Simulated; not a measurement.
# Yb3Bi3Au3, a composed functional: a self-consistent calculation at fixed positions

Program: an electronic-structure code (development build), plane waves with its own PAW datasets. The cell is a slab in vacuum. It was generated, and needn't be a real material.

## Input

Lengths are in Å, energies in eV and positions fractional. Keys for the starting density, mixing and convergence are left out.

```yaml
crystal:
  lattice:
    - [4.738314, 0.0, 0.0]
    - [-2.414841, 4.108537, 0.0]
    - [0.0, 0.0, 20.183828]
  atoms:
    - { symbol: Yb, position: [0.398478, 0.576615, 0.099654] }
    - { symbol: Yb, position: [0.768433, 0.257449, 0.28845] }
    - { symbol: Yb, position: [0.084079, 0.901278, 0.478428] }
    - { symbol: Bi, position: [0.764717, 0.280433, 0.150812] }
    - { symbol: Bi, position: [0.065566, 0.901804, 0.345328] }
    - { symbol: Bi, position: [0.389079, 0.568465, 0.53757] }
    - { symbol: Au, position: [0.088007, 0.917355, 0.046971] }
    - { symbol: Au, position: [0.412578, 0.580501, 0.245146] }
    - { symbol: Au, position: [0.730285, 0.22344, 0.424153] }
kpoints:
  mp_grid: { grid: [5, 5, 1], shift: [0.5, 0.5, 0.0] }
magnetization:
  spin_polarized: false
scf:
  occupations: { method: fermi_dirac }
  lower_state_search: standard
hamiltonian:
  pseudopotentials: { kind: paw }
  xc: { exchange: r2scan, correlation: pbe }
basis:
  ecutwfc: 500
```

## Result

- Free energy: -118123.5060 eV per cell, -13124.8340 eV per atom (its zero depends on the PAW datasets)
- Energy extrapolated to zero smearing: -118123.2830 eV per cell
- Valence electrons: 174
- k-points at the start of the run: 13
- Spin: not polarised

Electrons near each atom are the smooth valence density's integral over a sphere (radii in Å: Yb 1.40, Bi 1.40, Au 1.40). The spheres may overlap, only waves up to 11 Å⁻¹ are summed, and the values aren't ionic charges.

| Atom | Electrons |
|---|---|
| Yb 1 | 22.14 |
| Yb 2 | 22.29 |
| Yb 3 | 22.20 |
| Bi 4 | 13.09 |
| Bi 5 | 13.06 |
| Bi 6 | 12.92 |
| Au 7 | 17.83 |
| Au 8 | 17.89 |
| Au 9 | 17.88 |

Long-wave Fourier components of the smooth valence density, as the integral over the cell of the density times exp(-iG·r), in electrons:

| h k l | d, Å | Re | Im |
|---|---|---|---|
| 0 0 1 | 20.184 | -22.2 | -93.7 |
| 0 0 2 | 10.092 | 19.3 | -8.06 |
| 0 0 3 | 6.728 | -15.0 | -24.5 |
| 0 0 4 | 5.046 | 18.2 | -26.4 |
| 1 -1 0 | 4.125 | -3.95 | 0.94 |
| 0 1 0 | 4.109 | -2.84 | 0.81 |
| 1 0 0 | 4.085 | 4.11 | -3.26 |
| 1 -1 1 | 4.041 | 17.7 | 28.5 |
| 1 -1 -1 | 4.041 | 2.11 | -1.33 |
| 0 0 5 | 4.037 | -42.7 | -27.4 |
| 0 1 1 | 4.026 | -29.3 | 15.9 |
| 0 1 -1 | 4.026 | -2.38 | -1.99 |
| 1 0 1 | 4.004 | 0.52 | -5.94 |
| 1 0 -1 | 4.004 | -26.6 | -13.3 |

This state isn't known to be the ground state.
